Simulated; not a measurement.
# Hg4Sr4Ca4, r2SCAN: a self-consistent calculation at fixed positions

Program: an electronic-structure code (development build), plane waves with its own PAW datasets. The cell is a known structure type with other elements put in, at an estimated volume, with no exact symmetry. It was generated, and needn't be a real material.

## Input

Lengths are in Å, energies in eV and positions fractional. Keys for the starting density, mixing and convergence are left out.

```yaml
crystal:
  lattice:
    - [8.27500234, -0.00500567, 0.00070589]
    - [-0.00305314, 5.02705133, -0.02574429]
    - [0.0008086, -0.04832367, 9.41641128]
  atoms:
    - { symbol: Hg, position: [0.261616, 0.272746, 0.389023] }
    - { symbol: Hg, position: [0.229417, 0.762238, 0.872922] }
    - { symbol: Hg, position: [0.781228, 0.230775, 0.103267] }
    - { symbol: Hg, position: [0.737991, 0.751862, 0.593997] }
    - { symbol: Sr, position: [0.031066, 0.226857, 0.678138] }
    - { symbol: Sr, position: [0.463522, 0.747259, 0.171581] }
    - { symbol: Sr, position: [0.545528, 0.295268, 0.818805] }
    - { symbol: Sr, position: [0.959946, 0.745514, 0.326793] }
    - { symbol: Ca, position: [0.15238, 0.252131, 0.047614] }
    - { symbol: Ca, position: [0.336891, 0.74038, 0.567924] }
    - { symbol: Ca, position: [0.643459, 0.244209, 0.4181] }
    - { symbol: Ca, position: [0.838756, 0.75906, 0.912854] }
kpoints:
  mp_grid: { grid: [2, 4, 2], shift: [0.0, 0.0, 0.5] }
magnetization:
  spin_polarized: false
scf:
  occupations: { method: cold, width: 0.1736 }
  lower_state_search: "off"
hamiltonian:
  pseudopotentials: { kind: paw }
  xc: r2scan
basis:
  ecutwfc: 500
```

## Result

- Free energy: -76823.1274 eV per cell, -6401.9273 eV per atom (its zero depends on the PAW datasets)
- Energy extrapolated to zero smearing: -76823.1211 eV per cell
- Valence electrons: 160
- k-points at the start of the run: 8
- Spin: not polarised

Electrons near each atom are the smooth valence density's integral over a sphere (radii in Å: Hg 1.40, Sr 1.40, Ca 1.40). The spheres may overlap, only waves up to 11 Å⁻¹ are summed, and the values aren't ionic charges.

| Atom | Electrons |
|---|---|
| Hg 1 | 18.66 |
| Hg 2 | 18.68 |
| Hg 3 | 18.66 |
| Hg 4 | 18.68 |
| Sr 5 | 8.01 |
| Sr 6 | 7.98 |
| Sr 7 | 8.00 |
| Sr 8 | 8.00 |
| Ca 9 | 8.42 |
| Ca 10 | 8.43 |
| Ca 11 | 8.42 |
| Ca 12 | 8.43 |

Long-wave Fourier components of the smooth valence density, as its integral over the cell times exp(-iG·r), in electrons:

| h k l | d, Å | Re | Im |
|---|---|---|---|
| 0 0 1 | 9.416 | -1.77 | 2.25 |
| 1 0 0 | 8.275 | 3.14 | 0.41 |
| 1 0 1 | 6.216 | 11.5 | 2.01 |
| 1 0 -1 | 6.215 | 7.62 | -0.75 |
| 0 1 0 | 5.027 | 0.00 | 0.58 |
| 0 0 2 | 4.708 | 15.0 | 4.56 |
| 0 1 -1 | 4.454 | 32.7 | -4.15 |
| 0 1 1 | 4.416 | -26.0 | -2.78 |
| 1 -1 0 | 4.299 | 3.64 | 4.47 |
| 1 1 0 | 4.294 | 3.29 | 2.34 |
| 2 0 0 | 4.138 | -48.1 | 1.06 |
| 1 0 2 | 4.092 | 37.5 | 3.81 |
| 1 0 -2 | 4.092 | -36.5 | 4.33 |
| 1 -1 1 | 3.924 | -23.1 | 1.52 |

This state isn't known to be the ground state.
